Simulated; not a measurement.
# Re2S8P2, a composed functional: a self-consistent calculation at fixed positions

Program: an electronic-structure code (development build), plane waves with its own PAW datasets. The cell is a known structure type with other elements put in, at an estimated volume. It was generated, and needn't be a real material.

## Input

Lengths are in Å, energies in eV and positions fractional. Keys for the starting density, mixing and convergence are left out.

```yaml
crystal:
  lattice:
    - [5.500749, 3.670539, 0.0]
    - [5.500749, -3.670539, 0.0]
    - [0.203848, 0.0, -6.210366]
  atoms:
    - { symbol: Re, position: [0.5095, 0.4905, 0.0] }
    - { symbol: S, position: [0.8878, 0.3728, 0.8548] }
    - { symbol: S, position: [0.6272, 0.1122, 0.1452] }
    - { symbol: S, position: [0.3656, 0.8468, 0.8066] }
    - { symbol: S, position: [0.1532, 0.6344, 0.1934] }
    - { symbol: S, position: [0.6595, 0.6099, 0.3007] }
    - { symbol: S, position: [0.3901, 0.3405, 0.6993] }
    - { symbol: Re, position: [0.0, 0.0, 0.0] }
    - { symbol: P, position: [0.5559, 0.0383, 0.8345] }
    - { symbol: P, position: [0.9617, 0.4441, 0.1655] }
    - { symbol: S, position: [0.1251, 0.1419, 0.2993] }
    - { symbol: S, position: [0.8581, 0.8749, 0.7007] }
kpoints:
  mp_grid: { grid: [3, 3, 3], shift: [0.5, 0.5, 0.5] }
magnetization:
  spin_polarized: false
scf:
  occupations: { method: fermi_dirac }
  lower_state_search: "off"
hamiltonian:
  pseudopotentials: { kind: paw }
  xc: { exchange: slater, correlation: pbe }
basis:
  ecutwfc: 420
```

## Result

- Free energy: -29286.3998 eV per cell, -2440.5333 eV per atom (its zero depends on the PAW datasets)
- Energy extrapolated to zero smearing: -29286.2050 eV per cell
- Valence electrons: 88
- k-points at the start of the run: 10
- Spin: not polarised

Electrons near each atom are the smooth valence density's integral over a sphere (radii in Å: Re 1.40, S 1.32, P 1.39). The spheres may overlap, only waves up to 11 Å⁻¹ are summed, and the values aren't ionic charges.

| Atom | Electrons |
|---|---|
| Re 1 | 13.68 |
| S 2 | 5.43 |
| S 3 | 5.43 |
| S 4 | 5.42 |
| S 5 | 5.42 |
| S 6 | 5.38 |
| S 7 | 5.38 |
| Re 8 | 13.69 |
| P 9 | 5.46 |
| P 10 | 5.46 |
| S 11 | 5.40 |
| S 12 | 5.40 |

Long-wave Fourier components of the smooth valence density, as its integral over the cell times exp(-iG·r), in electrons:

| h k l | d, Å | Re | Im |
|---|---|---|---|
| 0 0 1 | 6.210 | 32.8 | 0.00 |
| 0 1 0 | 6.105 | 0.13 | -3.35 |
| 1 0 0 | 6.105 | 0.13 | 3.35 |
| 1 1 0 | 5.498 | 18.1 | 0.00 |
| 0 1 1 | 4.394 | -0.25 | 3.76 |
| 1 0 1 | 4.394 | -0.25 | -3.76 |
| 0 1 -1 | 4.315 | 0.46 | -8.20 |
| 1 0 -1 | 4.315 | 0.46 | 8.20 |
| 1 1 1 | 4.185 | 15.8 | 0.00 |
| 1 1 -1 | 4.051 | 23.7 | 0.00 |
| 1 -1 0 | 3.671 | 14.8 | -0.58 |
| 2 1 0 | 3.279 | -0.19 | -5.44 |
| 1 2 0 | 3.279 | -0.19 | 5.44 |
| 1 -1 1 | 3.160 | 6.76 | 0.09 |

This state isn't known to be the ground state.
